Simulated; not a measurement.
# Au4P6, a composed functional: a self-consistent calculation at fixed positions

Program: an electronic-structure code (development build), plane waves with its own PAW datasets. The cell is strained, with displaced atoms. It was generated, and needn't be a real material.

## Input

Lengths are in Å, energies in eV and positions fractional. Keys for the starting density, mixing and convergence are left out.

```yaml
crystal:
  lattice:
    - [5.920433, -0.114861, 0.184868]
    - [3.101652, -7.142855, -0.107517]
    - [1.349164, -0.151728, -4.405017]
  atoms:
    - { symbol: Au, position: [0.100289, 0.774876, 0.011011] }
    - { symbol: Au, position: [0.899325, 0.211737, 0.992084] }
    - { symbol: Au, position: [0.492783, 0.509029, 0.501291] }
    - { symbol: Au, position: [0.995466, 0.500787, 0.509822] }
    - { symbol: P, position: [0.686298, 0.995218, 0.521513] }
    - { symbol: P, position: [0.311828, 0.002617, 0.48562] }
    - { symbol: P, position: [0.561929, 0.251442, 0.80627] }
    - { symbol: P, position: [0.187463, 0.246297, 0.187419] }
    - { symbol: P, position: [0.45131, 0.762971, 0.192112] }
    - { symbol: P, position: [0.799384, 0.763316, 0.817903] }
kpoints:
  mp_grid: { grid: [4, 3, 4], shift: [0.5, 0.5, 0.0] }
magnetization:
  spin_polarized: false
scf:
  occupations: { method: fermi_dirac, width: 0.0187 }
  lower_state_search: "off"
hamiltonian:
  pseudopotentials: { kind: paw }
  xc: { exchange: r2scan, correlation: pbe }
basis:
  ecutwfc: 500
```

## Result

- Free energy: -57202.5188 eV per cell, -5720.2519 eV per atom (its zero depends on the PAW datasets)
- Energy extrapolated to zero smearing: -57202.5188 eV per cell
- Valence electrons: 106
- k-points at the start of the run: 24
- Spin: not polarised

Electrons near each atom are the smooth valence density's integral over a sphere (radii in Å: Au 1.40, P 1.39). The spheres may overlap, only waves up to 11 Å⁻¹ are summed, and the values aren't ionic charges.

| Atom | Electrons |
|---|---|
| Au 1 | 18.04 |
| Au 2 | 18.10 |
| Au 3 | 18.18 |
| Au 4 | 17.97 |
| P 5 | 4.86 |
| P 6 | 4.85 |
| P 7 | 5.03 |
| P 8 | 5.02 |
| P 9 | 5.07 |
| P 10 | 5.21 |

Long-wave Fourier components of the smooth valence density, as the integral over the cell of the density times exp(-iG·r), in electrons:

| h k l | d, Å | Re | Im |
|---|---|---|---|
| 0 1 0 | 7.073 | -18.8 | 1.39 |
| 1 1 0 | 5.339 | 16.6 | 0.17 |
| 1 0 0 | 5.258 | 19.1 | 0.13 |
| 0 0 1 | 4.439 | -1.49 | 0.86 |
| 1 1 1 | 3.973 | 15.6 | 0.84 |
| 0 1 1 | 3.862 | 30.3 | -1.50 |
| 1 0 1 | 3.831 | 15.9 | 0.82 |
| 1 2 0 | 3.677 | -13.6 | -0.63 |
| 0 1 -1 | 3.666 | 26.3 | 0.33 |
| 1 -1 0 | 3.598 | -10.3 | 1.68 |
| 0 2 0 | 3.536 | -2.44 | -2.91 |
| 1 2 1 | 3.185 | -5.42 | -1.68 |
| 1 0 -1 | 3.076 | 25.6 | 0.03 |
| 1 1 -1 | 3.039 | 21.8 | 1.66 |

This state isn't known to be the ground state.
